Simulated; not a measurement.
# C2Cd2Sb4, a composed functional: a self-consistent calculation at fixed positions

Program: an electronic-structure code (development build), plane waves with its own PAW datasets. The cell is a known structure type with other elements put in, then strained and with its atoms displaced. It was generated, and needn't be a real material.

## Input

Lengths are in Å, energies in eV and positions fractional. Keys for the starting density, mixing and convergence are left out.

```yaml
crystal:
  lattice:
    - [-0.042863, 5.777964, -0.245218]
    - [5.933217, -0.042863, -0.086726]
    - [3.02653, 3.097576, -5.608774]
  atoms:
    - { symbol: C, position: [0.501546, 0.498443, 0.994265] }
    - { symbol: C, position: [0.253597, 0.76053, 0.493883] }
    - { symbol: Cd, position: [0.008255, 0.006085, 0.990126] }
    - { symbol: Cd, position: [0.762243, 0.25498, 0.483342] }
    - { symbol: Sb, position: [0.369089, 0.411994, 0.751274] }
    - { symbol: Sb, position: [0.586518, 0.143205, 0.250116] }
    - { symbol: Sb, position: [0.868642, 0.845613, 0.751124] }
    - { symbol: Sb, position: [0.146431, 0.619105, 0.264951] }
kpoints:
  mp_grid: { grid: [2, 2, 2], shift: [0, 0, 0] }
magnetization:
  spin_polarized: false
scf:
  occupations: { method: fermi_dirac }
hamiltonian:
  pseudopotentials: { kind: paw }
  xc:
    exchange: pbe
    correlation: pbe
    exx: { coeff: 0.142, omega: 0.154 }
basis:
  ecutwfc: 420
```

## Result

The hybrid ran on the mesh above. Its free energy and density were then corrected to a 4×4×4 mesh, by adding the change that a PBE run showed between the two meshes.

- Free energy: -42954.5578 eV per cell, -5369.3197 eV per atom (its zero depends on the PAW datasets)
- Valence electrons: 108
- k-points at the start of the run: 8
- Spin: not polarised

Electrons near each atom are the smooth valence density's integral over a sphere (radii in Å: C 1.06, Cd 1.40, Sb 1.40). The spheres may overlap, only waves up to 11 Å⁻¹ are summed, and the values aren't ionic charges.

| Atom | Electrons |
|---|---|
| C 1 | 3.47 |
| C 2 | 3.45 |
| Cd 3 | 19.11 |
| Cd 4 | 19.20 |
| Sb 5 | 13.18 |
| Sb 6 | 13.20 |
| Sb 7 | 13.20 |
| Sb 8 | 13.21 |

Long-wave Fourier components of the smooth valence density, as its integral over the cell times exp(-iG·r), in electrons:

| h k l | d, Å | Re | Im |
|---|---|---|---|
| 0 0 1 | 5.426 | -0.90 | -0.69 |
| 1 0 1 | 5.278 | 10.3 | -9.91 |
| 0 1 1 | 5.272 | 8.47 | 11.2 |
| 0 1 0 | 5.139 | 8.74 | -12.2 |
| 1 0 0 | 4.919 | 11.9 | 9.55 |
| 1 -1 0 | 4.167 | 0.36 | -0.27 |
| 1 1 1 | 4.099 | 0.22 | -0.98 |
| 1 1 2 | 3.407 | 32.8 | -36.0 |
| 1 -1 1 | 3.371 | 32.3 | 39.2 |
| 1 -1 -1 | 3.243 | 37.0 | -39.9 |
| 1 0 2 | 3.188 | 13.6 | 15.8 |
| 1 1 0 | 3.150 | 32.1 | 33.3 |
| 0 1 2 | 3.131 | 16.1 | -13.3 |
| 0 1 -1 | 3.047 | 17.1 | 10.9 |

This state isn't known to be the ground state.
